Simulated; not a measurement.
# Ta2O5, B3LYP5: a self-consistent calculation at fixed positions

Program: an electronic-structure code (development build), plane waves with its own PAW datasets. The cell matches entry 2102124 of the Crystallography Open Database, at 1.000 times its volume per atom.

## Input

Lengths are in Å, energies in eV and positions fractional. Keys for the starting density, mixing and convergence are left out.

```yaml
crystal:
  lattice:
    - [2.6126, 2.34955, 0.0]
    - [2.6126, -2.34955, 0.0]
    - [1.82822, 0.0, -5.56057]
  atoms:
    - { symbol: Ta, position: [0.2172, 0.2172, 0.7304] }
    - { symbol: Ta, position: [0.7828, 0.7828, 0.2696] }
    - { symbol: O, position: [0.353, 0.025, 0.066] }
    - { symbol: O, position: [0.975, 0.647, 0.934] }
    - { symbol: O, position: [0.771, 0.409, 0.677] }
    - { symbol: O, position: [0.591, 0.229, 0.323] }
    - { symbol: O, position: [0.201, 0.799, 0.5] }
kpoints:
  mp_grid: { grid: [4, 4, 2], shift: [0, 0, 0] }
magnetization:
  spin_polarized: false
scf:
  occupations: { method: fermi_dirac, width: 0.019 }
hamiltonian:
  pseudopotentials: { kind: paw }
  xc: b3lyp5
basis:
  ecutwfc: 420
```

## Result

The hybrid ran on the mesh above. Its free energy and density were then corrected to a 5×5×3 mesh, by adding the change that a BLYP run showed between the two meshes.

- Free energy: -22717.3852 eV per cell, -3245.3407 eV per atom (its zero depends on the PAW datasets)
- Valence electrons: 56
- k-points at the start of the run: 14
- Spin: not polarised

Electrons near each atom are the smooth valence density's integral over a sphere (radii in Å: Ta 1.40, O 0.95). The spheres may overlap, only waves up to 11 Å⁻¹ are summed, and the values aren't ionic charges.

| Atom | Electrons |
|---|---|
| Ta 1 | 11.93 |
| Ta 2 | 11.93 |
| O 3 | 5.81 |
| O 4 | 5.81 |
| O 5 | 6.06 |
| O 6 | 6.06 |
| O 7 | 5.87 |

Long-wave Fourier components of the smooth valence density, as its integral over the cell times exp(-iG·r), in electrons:

| h k l | d, Å | Re | Im |
|---|---|---|---|
| 0 0 1 | 5.561 | -2.65 | 0.00 |
| 0 1 0 | 3.413 | 2.86 | 0.33 |
| 1 0 0 | 3.413 | 2.86 | -0.33 |
| 0 1 1 | 3.235 | 11.0 | -5.68 |
| 1 0 1 | 3.235 | 11.0 | 5.68 |
| 0 0 2 | 2.780 | -6.35 | 0.00 |
| 0 1 -1 | 2.665 | -6.30 | 7.76 |
| 1 0 -1 | 2.665 | -6.30 | -7.76 |
| 1 1 1 | 2.587 | -1.36 | 0.00 |
| 1 1 0 | 2.482 | -7.46 | 0.00 |
| 0 1 2 | 2.425 | -1.90 | 7.64 |
| 1 0 2 | 2.425 | -1.90 | -7.64 |
| 1 -1 0 | 2.350 | -2.18 | -14.5 |
| 1 1 2 | 2.229 | -3.75 | 0.00 |

This state isn't known to be the ground state.
